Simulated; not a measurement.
# Be2Te2S4La4, r2SCAN: a self-consistent calculation at fixed positions

Program: an electronic-structure code (development build), plane waves with its own PAW datasets. The cell is a stack of two films. It was generated, and needn't be a real material.

## Input

Lengths are in Å, energies in eV and positions fractional. Keys for the starting density, mixing and convergence are left out.

```yaml
crystal:
  lattice:
    - [4.006498, 0.007109, 0.002798]
    - [2.009406, 3.46497, 0.004014]
    - [0.01453, 0.015676, 20.791319]
  atoms:
    - { symbol: Be, position: [0.262098, 0.447828, 0.051575] }
    - { symbol: Be, position: [0.569532, 0.728079, 0.187213] }
    - { symbol: Te, position: [0.646812, 0.708867, 0.089076] }
    - { symbol: Te, position: [0.90521, 0.097305, 0.255008] }
    - { symbol: S, position: [0.480692, 0.331265, 0.334413] }
    - { symbol: S, position: [0.87612, 0.582762, 0.507979] }
    - { symbol: S, position: [0.204521, 0.950709, 0.68575] }
    - { symbol: S, position: [0.523421, 0.250971, 0.852377] }
    - { symbol: La, position: [0.182152, 0.95423, 0.439731] }
    - { symbol: La, position: [0.484219, 0.247357, 0.586086] }
    - { symbol: La, position: [0.789582, 0.656613, 0.764401] }
    - { symbol: La, position: [0.193285, 0.896059, 0.940272] }
kpoints:
  mp_grid: { grid: [5, 5, 1], shift: [0.0, 0.0, 0.0] }
magnetization:
  spin_polarized: false
scf:
  occupations: { method: fermi_dirac, width: 0.0391 }
  lower_state_search: "off"
hamiltonian:
  pseudopotentials: { kind: paw }
  xc: r2scan
basis:
  ecutwfc: 500
```

## Result

- Free energy: -42871.6725 eV per cell, -3572.6394 eV per atom (its zero depends on the PAW datasets)
- Energy extrapolated to zero smearing: -42871.6605 eV per cell
- Valence electrons: 104
- k-points at the start of the run: 13
- Spin: not polarised

Electrons near each atom are the smooth valence density's integral over a sphere (radii in Å: Be 1.31, Te 1.40, S 1.32, La 1.40). The spheres may overlap, only waves up to 11 Å⁻¹ are summed, and the values aren't ionic charges.

| Atom | Electrons |
|---|---|
| Be 1 | 1.94 |
| Be 2 | 1.95 |
| Te 3 | 14.44 |
| Te 4 | 14.27 |
| S 5 | 5.50 |
| S 6 | 5.70 |
| S 7 | 5.51 |
| S 8 | 5.46 |
| La 9 | 8.32 |
| La 10 | 8.30 |
| La 11 | 8.29 |
| La 12 | 8.21 |

Long-wave Fourier components of the smooth valence density, as its integral over the cell times exp(-iG·r), in electrons:

| h k l | d, Å | Re | Im |
|---|---|---|---|
| 0 0 1 | 20.791 | -0.40 | -5.07 |
| 0 0 2 | 10.396 | -1.57 | -2.73 |
| 0 0 3 | 6.930 | -2.55 | 0.36 |
| 0 0 4 | 5.198 | 7.15 | -8.48 |
| 0 0 5 | 4.158 | -13.2 | -9.19 |
| 1 1 0 | 3.473 | 6.04 | -8.80 |
| 0 0 6 | 3.465 | -24.3 | 8.16 |
| 1 0 0 | 3.462 | -1.72 | 8.13 |
| 0 1 0 | 3.461 | 9.65 | 4.66 |
| 1 1 1 | 3.427 | -6.83 | -17.7 |
| 1 1 -1 | 3.424 | 0.63 | 3.01 |
| 1 0 1 | 3.416 | 3.05 | 1.50 |
| 0 1 1 | 3.415 | -5.03 | 6.56 |
| 1 0 -1 | 3.415 | -12.9 | 11.3 |

This state isn't known to be the ground state.
